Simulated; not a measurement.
# Ca2Ti2O6, PBE +U: a self-consistent calculation at fixed positions

Program: an electronic-structure code (development build), plane waves with its own PAW datasets. The cell matches entry 1011210 of the Crystallography Open Database, at 0.974 times its volume per atom.

## Input

Lengths are in Å, energies in eV and positions fractional. Keys for the starting density, mixing and convergence are left out.

```yaml
crystal:
  lattice:
    - [2.62753591, 2.65925268, -3.74356965]
    - [2.62753591, -2.65925268, 0.0]
    - [2.62753591, 2.65925268, 3.74356965]
  atoms:
    - { symbol: Ca, position: [0.25, 0.5, 0.25] }
    - { symbol: Ca, position: [0.75, 0.5, 0.75] }
    - { symbol: Ti, position: [0.25, 0.0, 0.75] }
    - { symbol: Ti, position: [0.75, 0.0, 0.25] }
    - { symbol: O, position: [0.0, 0.0, 0.0] }
    - { symbol: O, position: [0.5, 0.0, 0.5] }
    - { symbol: O, position: [0.0, 0.0, 0.5] }
    - { symbol: O, position: [0.5, 0.0, 0.0] }
    - { symbol: O, position: [0.25, 0.5, 0.75] }
    - { symbol: O, position: [0.75, 0.5, 0.25] }
kpoints:
  mp_grid: { grid: [4, 5, 4], shift: [0.5, 0.0, 0.5] }
magnetization:
  spin_polarized: true
scf:
  occupations: { method: fermi_dirac }
hamiltonian:
  pseudopotentials: { kind: paw }
  xc: pbe
  hubbard:
    projectors: all-electron-ortho-atomic
    sites: [{ species: Ti, l: d, u_eff: 2.2 }]
basis:
  ecutwfc: 420
```

## Result

- Free energy: -12048.7923 eV per cell, -1204.8792 eV per atom (its zero depends on the PAW datasets)
- Energy extrapolated to zero smearing: -12048.7923 eV per cell
- Valence electrons: 80
- k-points at the start of the run: 26
- Spin: collinear, with every site's spin moment under 0.01 μB

Electrons near each atom are the smooth valence density's integral over a sphere (radii in Å: Ca 1.40, Ti 1.40, O 0.95). The spheres may overlap, only waves up to 11 Å⁻¹ are summed, and the values aren't ionic charges.

| Atom | Electrons |
|---|---|
| Ca 1 | 8.45 |
| Ca 2 | 8.45 |
| Ti 3 | 12.94 |
| Ti 4 | 12.94 |
| O 5 | 5.83 |
| O 6 | 5.83 |
| O 7 | 5.84 |
| O 8 | 5.84 |
| O 9 | 5.84 |
| O 10 | 5.84 |

Long-wave Fourier components of the smooth valence density, as the integral over the cell of the density times exp(-iG·r), in electrons:

| h k l | d, Å | Re | Im |
|---|---|---|---|
| 1 0 -1 | 3.744 | -13.6 | 0.00 |
| 0 1 0 | 3.738 | 13.6 | 0.00 |
| 1 0 1 | 3.738 | 13.6 | 0.00 |
| 1 -1 1 | 2.659 | 14.7 | 0.00 |
| 0 0 2 | 2.645 | -14.6 | 0.00 |
| 1 1 -1 | 2.645 | -14.6 | 0.00 |
| 1 -1 -1 | 2.645 | -14.6 | 0.00 |
| 2 0 0 | 2.645 | -14.6 | 0.00 |
| 1 1 1 | 2.627 | 14.5 | 0.00 |
| 0 1 -2 | 2.168 | 17.9 | 0.00 |
| 2 -1 0 | 2.168 | 17.9 | 0.00 |
| 0 1 2 | 2.151 | 17.7 | 0.00 |
| 2 1 0 | 2.151 | 17.7 | 0.00 |
| 2 0 -2 | 1.872 | 31.8 | 0.00 |

This state isn't known to be the ground state.
